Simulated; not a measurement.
# La2Co2O3Se2, r2SCAN: a self-consistent calculation at fixed positions

Program: an electronic-structure code (development build), plane waves with its own PAW datasets. The cell matches entry 4103720 of the Crystallography Open Database, at 1.043 times its volume per atom.

## Input

Lengths are in Å, energies in eV and positions fractional. Keys for the starting density, mixing and convergence are left out.

```yaml
crystal:
  lattice:
    - [0.0, 4.11851, 0.0]
    - [4.11851, 0.0, 0.0]
    - [2.059255, 2.059255, -9.322416]
  atoms:
    - { symbol: La, position: [0.68344, 0.68344, 0.63312] }
    - { symbol: La, position: [0.31656, 0.31656, 0.36688] }
    - { symbol: Co, position: [0.0, 0.5, 0.0] }
    - { symbol: Co, position: [0.5, 0.0, 0.0] }
    - { symbol: O, position: [0.25, 0.75, 0.5] }
    - { symbol: O, position: [0.75, 0.25, 0.5] }
    - { symbol: O, position: [0.5, 0.5, 0.0] }
    - { symbol: Se, position: [0.09516, 0.09516, 0.80968] }
    - { symbol: Se, position: [0.90484, 0.90484, 0.19032] }
kpoints:
  mp_grid: { grid: [5, 5, 2], shift: [0.0, 0.0, 0.0] }
magnetization:
  spin_polarized: false
scf:
  occupations: { method: fermi_dirac, width: 0.0367 }
  lower_state_search: "off"
hamiltonian:
  pseudopotentials: { kind: paw }
  xc: r2scan
basis:
  ecutwfc: 500
```

## Result

- Free energy: -35463.9741 eV per cell, -3940.4416 eV per atom (its zero depends on the PAW datasets)
- Energy extrapolated to zero smearing: -35463.9651 eV per cell
- Valence electrons: 106
- k-points at the start of the run: 18
- Spin: not polarised

Electrons near each atom are the smooth valence density's integral over a sphere (radii in Å: La 1.40, Co 1.39, O 0.95, Se 1.40). The spheres may overlap, only waves up to 11 Å⁻¹ are summed, and the values aren't ionic charges.

| Atom | Electrons |
|---|---|
| La 1 | 8.14 |
| La 2 | 8.14 |
| Co 3 | 16.38 |
| Co 4 | 16.38 |
| O 5 | 5.72 |
| O 6 | 5.72 |
| O 7 | 5.63 |
| Se 8 | 15.11 |
| Se 9 | 15.11 |

Long-wave Fourier components of the smooth valence density, as its integral over the cell times exp(-iG·r), in electrons:

| h k l | d, Å | Re | Im |
|---|---|---|---|
| 0 0 1 | 9.322 | 25.1 | 0.00 |
| 0 0 2 | 4.661 | 24.8 | 0.00 |
| 0 1 0 | 4.022 | 11.1 | 0.00 |
| 0 1 1 | 4.022 | 11.1 | 0.00 |
| 1 0 0 | 4.022 | 11.1 | 0.00 |
| 1 0 1 | 4.022 | 11.1 | 0.00 |
| 0 1 2 | 3.433 | -0.76 | 0.00 |
| 0 1 -1 | 3.433 | -0.76 | 0.00 |
| 1 0 2 | 3.433 | -0.76 | 0.00 |
| 1 0 -1 | 3.433 | -0.76 | 0.00 |
| 0 0 3 | 3.107 | 7.31 | 0.00 |
| 1 1 1 | 2.912 | -0.37 | 0.00 |
| 1 -1 0 | 2.912 | -0.37 | 0.00 |
| 1 1 0 | 2.780 | -8.31 | 0.00 |

This state isn't known to be the ground state.
